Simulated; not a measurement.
# Cu3Se4V, PBE: a self-consistent calculation at fixed positions

Program: an electronic-structure code (development build), plane waves with its own PAW datasets. The cell is a crystal's, with a point defect. It was generated, and needn't be a real material.

## Input

Lengths are in Å, energies in eV and positions fractional. Keys for the starting density, mixing and convergence are left out.

```yaml
crystal:
  lattice:
    - [5.703605, -0.068382, 0.028315]
    - [-0.068382, 5.661483, -0.067621]
    - [0.028315, -0.067621, 5.577119]
  atoms:
    - { symbol: Cu, position: [0.956162, 0.50847, 0.487207] }
    - { symbol: Cu, position: [0.497811, 0.010438, 0.464151] }
    - { symbol: Se, position: [0.498015, 0.510582, 0.99358] }
    - { symbol: V, position: [0.523696, 0.500718, 0.504581] }
    - { symbol: Se, position: [0.265468, 0.276517, 0.262206] }
    - { symbol: Se, position: [0.24863, 0.719931, 0.7575] }
    - { symbol: Se, position: [0.737433, 0.765419, 0.245369] }
    - { symbol: Cu, position: [0.776796, 0.256011, 0.730544] }
kpoints:
  mp_grid: { grid: [3, 3, 3], shift: [0.5, 0.0, 0.0] }
magnetization:
  spin_polarized: false
scf:
  occupations: { method: cold, width: 0.0344 }
  lower_state_search: "off"
hamiltonian:
  pseudopotentials: { kind: paw }
  xc: pbe
basis:
  ecutwfc: 420
```

## Result

- Free energy: -44661.4781 eV per cell, -5582.6848 eV per atom (its zero depends on the PAW datasets)
- Energy extrapolated to zero smearing: -44661.4781 eV per cell
- Valence electrons: 134
- k-points at the start of the run: 14
- Spin: not polarised

Electrons near each atom are the smooth valence density's integral over a sphere (radii in Å: Cu 1.40, Se 1.40, V 1.40). The spheres may overlap, only waves up to 11 Å⁻¹ are summed, and the values aren't ionic charges.

| Atom | Electrons |
|---|---|
| Cu 1 | 18.71 |
| Cu 2 | 18.61 |
| Se 3 | 15.25 |
| V 4 | 12.45 |
| Se 5 | 15.22 |
| Se 6 | 15.11 |
| Se 7 | 15.20 |
| Cu 8 | 18.47 |

Long-wave Fourier components of the smooth valence density, as its integral over the cell times exp(-iG·r), in electrons:

| h k l | d, Å | Re | Im |
|---|---|---|---|
| 1 0 0 | 5.702 | -25.3 | 9.14 |
| 0 1 0 | 5.659 | -29.5 | -2.71 |
| 0 0 1 | 5.576 | -33.8 | -1.12 |
| 1 -1 0 | 4.066 | -12.6 | 0.38 |
| 0 1 -1 | 4.020 | -5.69 | 10.3 |
| 1 0 1 | 4.006 | -5.71 | -0.62 |
| 1 1 0 | 3.970 | -6.28 | -2.24 |
| 1 0 -1 | 3.968 | 0.15 | -13.6 |
| 0 1 1 | 3.925 | 1.55 | -0.33 |
| 1 -1 1 | 3.323 | 30.7 | -35.9 |
| 1 1 -1 | 3.249 | 27.1 | -49.7 |
| 1 -1 -1 | 3.248 | 33.9 | 51.3 |
| 1 1 1 | 3.219 | 34.9 | 56.6 |
| 2 0 0 | 2.851 | -0.22 | 10.7 |

This state isn't known to be the ground state.
